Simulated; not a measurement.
# Co2Se6Sn2, PBE: a self-consistent calculation at fixed positions

Program: an electronic-structure code (development build), plane waves with its own PAW datasets. The cell is a known structure type with other elements put in, then strained and with its atoms displaced. It was generated, and needn't be a real material.

## Input

Lengths are in Å, energies in eV and positions fractional. Keys for the starting density, mixing and convergence are left out.

```yaml
crystal:
  lattice:
    - [6.292234, -0.040552, 0.144079]
    - [-3.181236, 5.751598, -0.107748]
    - [0.174856, -3.864218, 7.00703]
  atoms:
    - { symbol: Co, position: [0.144669, 0.317296, 0.482139] }
    - { symbol: Co, position: [0.851642, 0.690149, 0.493883] }
    - { symbol: Se, position: [0.392438, 0.123623, 0.209656] }
    - { symbol: Se, position: [0.082715, 0.458809, 0.216219] }
    - { symbol: Se, position: [0.714976, 0.761701, 0.244337] }
    - { symbol: Se, position: [0.584081, 0.825075, 0.755626] }
    - { symbol: Se, position: [0.894014, 0.536304, 0.754185] }
    - { symbol: Se, position: [0.205188, 0.175433, 0.741578] }
    - { symbol: Sn, position: [0.419495, 0.842305, 0.297551] }
    - { symbol: Sn, position: [0.565432, 0.078249, 0.65234] }
kpoints:
  mp_grid: { grid: [4, 4, 3], shift: [0.0, 0.0, 0.0] }
magnetization:
  spin_polarized: false
scf:
  occupations: { method: fermi_dirac }
  lower_state_search: "off"
hamiltonian:
  pseudopotentials: { kind: paw }
  xc: pbe
basis:
  ecutwfc: 420
```

## Result

- Free energy: -55108.8199 eV per cell, -5510.8820 eV per atom (its zero depends on the PAW datasets)
- Energy extrapolated to zero smearing: -55108.6678 eV per cell
- Valence electrons: 158
- k-points at the start of the run: 26
- Spin: not polarised

Electrons near each atom are the smooth valence density's integral over a sphere (radii in Å: Co 1.39, Se 1.40, Sn 1.40). The spheres may overlap, only waves up to 11 Å⁻¹ are summed, and the values aren't ionic charges.

| Atom | Electrons |
|---|---|
| Co 1 | 15.92 |
| Co 2 | 16.10 |
| Se 3 | 14.98 |
| Se 4 | 15.20 |
| Se 5 | 15.26 |
| Se 6 | 15.10 |
| Se 7 | 14.92 |
| Se 8 | 14.87 |
| Sn 9 | 13.22 |
| Sn 10 | 12.76 |

Long-wave Fourier components of the smooth valence density, as its integral over the cell times exp(-iG·r), in electrons:

| h k l | d, Å | Re | Im |
|---|---|---|---|
| 0 0 1 | 6.978 | -35.0 | -3.37 |
| 0 1 -1 | 5.544 | -7.03 | -6.36 |
| 1 0 0 | 5.349 | -0.94 | -0.57 |
| 1 -1 0 | 5.298 | 1.30 | 5.29 |
| 0 1 0 | 5.001 | 0.82 | 7.94 |
| 1 -1 1 | 4.991 | -2.12 | 0.51 |
| 1 0 -1 | 4.793 | 3.31 | -7.11 |
| 0 1 -2 | 3.888 | -0.82 | -2.37 |
| 1 0 1 | 3.850 | -21.5 | 0.79 |
| 1 -1 -1 | 3.722 | -13.8 | -4.65 |
| 0 0 2 | 3.489 | -52.5 | -10.8 |
| 1 -1 2 | 3.415 | 7.99 | 3.41 |
| 0 1 1 | 3.361 | 11.4 | 2.43 |
| 1 -2 1 | 3.283 | -7.60 | -0.52 |

This state isn't known to be the ground state.
